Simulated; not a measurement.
# F12Hf2V, PBE: a self-consistent calculation at fixed positions

Program: an electronic-structure code (development build), plane waves with its own PAW datasets. The cell is a known structure type with other elements put in, then strained and with its atoms displaced. It was generated, and needn't be a real material.

## Input

Lengths are in Å, energies in eV and positions fractional. Keys for the starting density, mixing and convergence are left out.

```yaml
crystal:
  lattice:
    - [4.600458, 3.390064, -0.029398]
    - [4.534958, -3.30183, -0.084173]
    - [3.501394, -0.023318, -7.047648]
  atoms:
    - { symbol: F, position: [0.264976, 0.263884, 0.889905] }
    - { symbol: F, position: [0.740978, 0.738251, 0.109421] }
    - { symbol: Hf, position: [0.500312, 0.496601, 0.772392] }
    - { symbol: Hf, position: [0.484841, 0.497995, 0.237011] }
    - { symbol: V, position: [0.006481, 0.993625, 0.502632] }
    - { symbol: F, position: [0.501137, 0.494959, 0.503498] }
    - { symbol: F, position: [0.218932, 0.804471, 0.69344] }
    - { symbol: F, position: [0.197914, 0.776628, 0.307289] }
    - { symbol: F, position: [0.771766, 0.196406, 0.3108] }
    - { symbol: F, position: [0.798866, 0.223212, 0.688388] }
    - { symbol: F, position: [0.332344, 0.668142, 0.995414] }
    - { symbol: F, position: [0.672857, 0.328115, 0.999375] }
    - { symbol: F, position: [0.00119, 0.997426, 0.001205] }
    - { symbol: F, position: [0.253857, 0.262126, 0.346801] }
    - { symbol: F, position: [0.748358, 0.749014, 0.645914] }
kpoints:
  mp_grid: { grid: [4, 4, 3], shift: [0.5, 0.5, 0.5] }
magnetization:
  spin_polarized: false
scf:
  occupations: { method: fermi_dirac }
  lower_state_search: "off"
hamiltonian:
  pseudopotentials: { kind: paw }
  xc: pbe
basis:
  ecutwfc: 420
```

## Result

- Free energy: -44066.3223 eV per cell, -2937.7548 eV per atom (its zero depends on the PAW datasets)
- Energy extrapolated to zero smearing: -44066.0406 eV per cell
- Valence electrons: 149
- k-points at the start of the run: 24
- Spin: not polarised

Electrons near each atom are the smooth valence density's integral over a sphere (radii in Å: F 0.96, Hf 1.40, V 1.40). The spheres may overlap, only waves up to 11 Å⁻¹ are summed, and the values aren't ionic charges.

| Atom | Electrons |
|---|---|
| F 1 | 6.72 |
| F 2 | 6.67 |
| Hf 3 | 24.48 |
| Hf 4 | 24.47 |
| V 5 | 11.85 |
| F 6 | 6.77 |
| F 7 | 6.72 |
| F 8 | 6.75 |
| F 9 | 6.72 |
| F 10 | 6.73 |
| F 11 | 6.74 |
| F 12 | 6.72 |
| F 13 | 6.41 |
| F 14 | 6.79 |
| F 15 | 6.74 |

Long-wave Fourier components of the smooth valence density, as its integral over the cell times exp(-iG·r), in electrons:

| h k l | d, Å | Re | Im |
|---|---|---|---|
| 0 0 1 | 7.003 | 0.16 | 0.19 |
| 1 0 0 | 5.230 | -34.4 | -2.14 |
| 0 1 0 | 5.104 | -34.4 | -0.47 |
| 1 0 1 | 4.901 | -14.8 | -0.23 |
| 0 1 1 | 4.877 | -12.8 | 0.21 |
| 1 1 1 | 4.524 | 0.85 | 0.52 |
| 1 1 0 | 4.064 | 74.1 | 3.99 |
| 1 0 -1 | 3.720 | -6.63 | -0.34 |
| 0 1 -1 | 3.639 | -8.38 | -0.49 |
| 1 1 2 | 3.581 | -25.0 | -0.54 |
| 0 0 2 | 3.501 | -22.9 | 1.74 |
| 0 1 2 | 3.401 | 56.6 | -1.94 |
| 1 0 2 | 3.381 | 56.9 | -0.60 |
| 1 -1 0 | 3.345 | 53.5 | -0.02 |

This state isn't known to be the ground state.
